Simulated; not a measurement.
# Rb2O10Na2C2, a composed functional: a self-consistent calculation at fixed positions

Program: an electronic-structure code (development build), plane waves with its own PAW datasets. The cell is a known structure type with other elements put in, at an estimated volume. It was generated, and needn't be a real material.

## Input

Lengths are in Å, energies in eV and positions fractional. Keys for the starting density, mixing and convergence are left out.

```yaml
crystal:
  lattice:
    - [2.543958, 4.406265, 0.0]
    - [-2.543958, 4.406265, 0.0]
    - [0.0, 0.0, 10.394454]
  atoms:
    - { symbol: Rb, position: [0.0, 0.0, 0.0] }
    - { symbol: Rb, position: [0.0, 0.0, 0.5] }
    - { symbol: O, position: [0.3333, 0.3334, 0.435] }
    - { symbol: O, position: [0.6666, 0.6667, 0.935] }
    - { symbol: O, position: [0.3333, 0.3334, 0.065] }
    - { symbol: O, position: [0.6667, 0.6667, 0.565] }
    - { symbol: Na, position: [0.3333, 0.3334, 0.25] }
    - { symbol: Na, position: [0.6666, 0.6667, 0.75] }
    - { symbol: O, position: [0.811, 0.811, 0.25] }
    - { symbol: O, position: [0.189, 0.622, 0.75] }
    - { symbol: O, position: [0.378, 0.811, 0.25] }
    - { symbol: O, position: [0.189, 0.189, 0.75] }
    - { symbol: O, position: [0.811, 0.378, 0.25] }
    - { symbol: O, position: [0.622, 0.189, 0.75] }
    - { symbol: C, position: [0.6667, 0.6666, 0.25] }
    - { symbol: C, position: [0.3334, 0.3333, 0.75] }
kpoints:
  mp_grid: { grid: [4, 4, 2], shift: [0.0, 0.0, 0.0] }
magnetization:
  spin_polarized: false
scf:
  occupations: { method: cold, width: 0.017 }
  lower_state_search: "off"
hamiltonian:
  pseudopotentials: { kind: paw }
  xc: { exchange: r2scan, correlation: pbe }
basis:
  ecutwfc: 500
```

## Result

- Free energy: -15700.7108 eV per cell, -981.2944 eV per atom (its zero depends on the PAW datasets)
- Energy extrapolated to zero smearing: -15700.7103 eV per cell
- Valence electrons: 104
- k-points at the start of the run: 20
- Spin: not polarised

Electrons near each atom are the smooth valence density's integral over a sphere (radii in Å: Rb 1.40, O 0.95, Na 1.40, C 1.06). The spheres may overlap, only waves up to 11 Å⁻¹ are summed, and the values aren't ionic charges.

| Atom | Electrons |
|---|---|
| Rb 1 | 7.48 |
| Rb 2 | 7.48 |
| O 3 | 5.28 |
| O 4 | 5.28 |
| O 5 | 5.28 |
| O 6 | 5.28 |
| Na 7 | 8.96 |
| Na 8 | 8.96 |
| O 9 | 5.88 |
| O 10 | 5.88 |
| O 11 | 5.88 |
| O 12 | 5.88 |
| O 13 | 5.88 |
| O 14 | 5.88 |
| C 15 | 6.13 |
| C 16 | 6.13 |

Long-wave Fourier components of the smooth valence density, as its integral over the cell times exp(-iG·r), in electrons:

| h k l | d, Å | Re | Im |
|---|---|---|---|
| 0 0 2 | 5.197 | -26.3 | 0.00 |
| 1 1 0 | 4.406 | -8.37 | 0.00 |
| 0 1 0 | 4.406 | -8.37 | 0.00 |
| 1 0 0 | 4.406 | -8.37 | 0.00 |
| 1 1 1 | 4.057 | 3.45 | 0.00 |
| 1 1 -1 | 4.057 | -3.44 | 0.00 |
| 0 1 1 | 4.057 | -3.44 | 0.01 |
| 0 1 -1 | 4.057 | 3.44 | -0.01 |
| 1 0 1 | 4.057 | -3.45 | -0.01 |
| 1 0 -1 | 4.057 | 3.44 | 0.01 |
| 1 1 2 | 3.361 | 12.0 | 0.00 |
| 1 1 -2 | 3.361 | 12.0 | 0.00 |
| 0 1 2 | 3.361 | 12.0 | 0.00 |
| 0 1 -2 | 3.361 | 12.0 | 0.00 |

This state isn't known to be the ground state.
